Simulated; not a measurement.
# Rh2F6, PBE: a self-consistent calculation at fixed positions

Program: an electronic-structure code (development build), plane waves with its own PAW datasets. The cell is a known structure type with other elements put in, then strained and with its atoms displaced. It was generated, and needn't be a real material.

## Input

Lengths are in Å, energies in eV and positions fractional. Keys for the starting density, mixing and convergence are left out.

```yaml
crystal:
  lattice:
    - [2.257996, 3.402831, -0.004323]
    - [2.249895, -3.397455, 0.001059]
    - [0.004788, 0.005237, -6.618553]
  atoms:
    - { symbol: Rh, position: [0.229723, 0.741096, 0.740629] }
    - { symbol: Rh, position: [0.824361, 0.226128, 0.243303] }
    - { symbol: F, position: [0.587494, 0.69045, 0.742608] }
    - { symbol: F, position: [0.70621, 0.593042, 0.260708] }
    - { symbol: F, position: [0.081814, 0.441977, 0.94463] }
    - { symbol: F, position: [0.98993, 0.446329, 0.56717] }
    - { symbol: F, position: [0.444333, 0.074109, 0.078088] }
    - { symbol: F, position: [0.480751, 0.070138, 0.43869] }
kpoints:
  mp_grid: { grid: [5, 5, 3], shift: [0.5, 0.5, 0.5] }
magnetization:
  spin_polarized: false
scf:
  occupations: { method: fermi_dirac }
  lower_state_search: "off"
hamiltonian:
  pseudopotentials: { kind: paw }
  xc: pbe
basis:
  ecutwfc: 420
```

## Result

- Free energy: -17643.0255 eV per cell, -2205.3782 eV per atom (its zero depends on the PAW datasets)
- Energy extrapolated to zero smearing: -17643.0060 eV per cell
- Valence electrons: 76
- k-points at the start of the run: 38
- Spin: not polarised

Electrons near each atom are the smooth valence density's integral over a sphere (radii in Å: Rh 1.40, F 0.96). The spheres may overlap, only waves up to 11 Å⁻¹ are summed, and the values aren't ionic charges.

| Atom | Electrons |
|---|---|
| Rh 1 | 18.55 |
| Rh 2 | 17.05 |
| F 3 | 7.09 |
| F 4 | 6.80 |
| F 5 | 6.81 |
| F 6 | 6.89 |
| F 7 | 6.74 |
| F 8 | 6.75 |

Long-wave Fourier components of the smooth valence density, as the integral over the cell of the density times exp(-iG·r), in electrons:

| h k l | d, Å | Re | Im |
|---|---|---|---|
| 0 0 1 | 6.619 | -1.10 | -0.71 |
| 1 0 0 | 3.761 | -0.13 | 2.29 |
| 0 1 0 | 3.753 | -6.50 | -0.43 |
| 1 -1 0 | 3.400 | -29.9 | 4.20 |
| 0 0 2 | 3.309 | -18.3 | -3.40 |
| 1 0 1 | 3.273 | 23.7 | -1.70 |
| 1 0 -1 | 3.267 | -22.7 | -5.24 |
| 0 1 1 | 3.265 | -24.8 | -9.73 |
| 0 1 -1 | 3.264 | 24.9 | 6.15 |
| 1 -1 1 | 3.026 | -2.75 | 0.68 |
| 1 -1 -1 | 3.022 | 7.29 | 3.67 |
| 1 0 2 | 2.487 | 0.76 | -9.75 |
| 0 1 2 | 2.483 | 3.80 | -12.6 |
| 1 0 -2 | 2.482 | 0.72 | -8.40 |

This state isn't known to be the ground state.
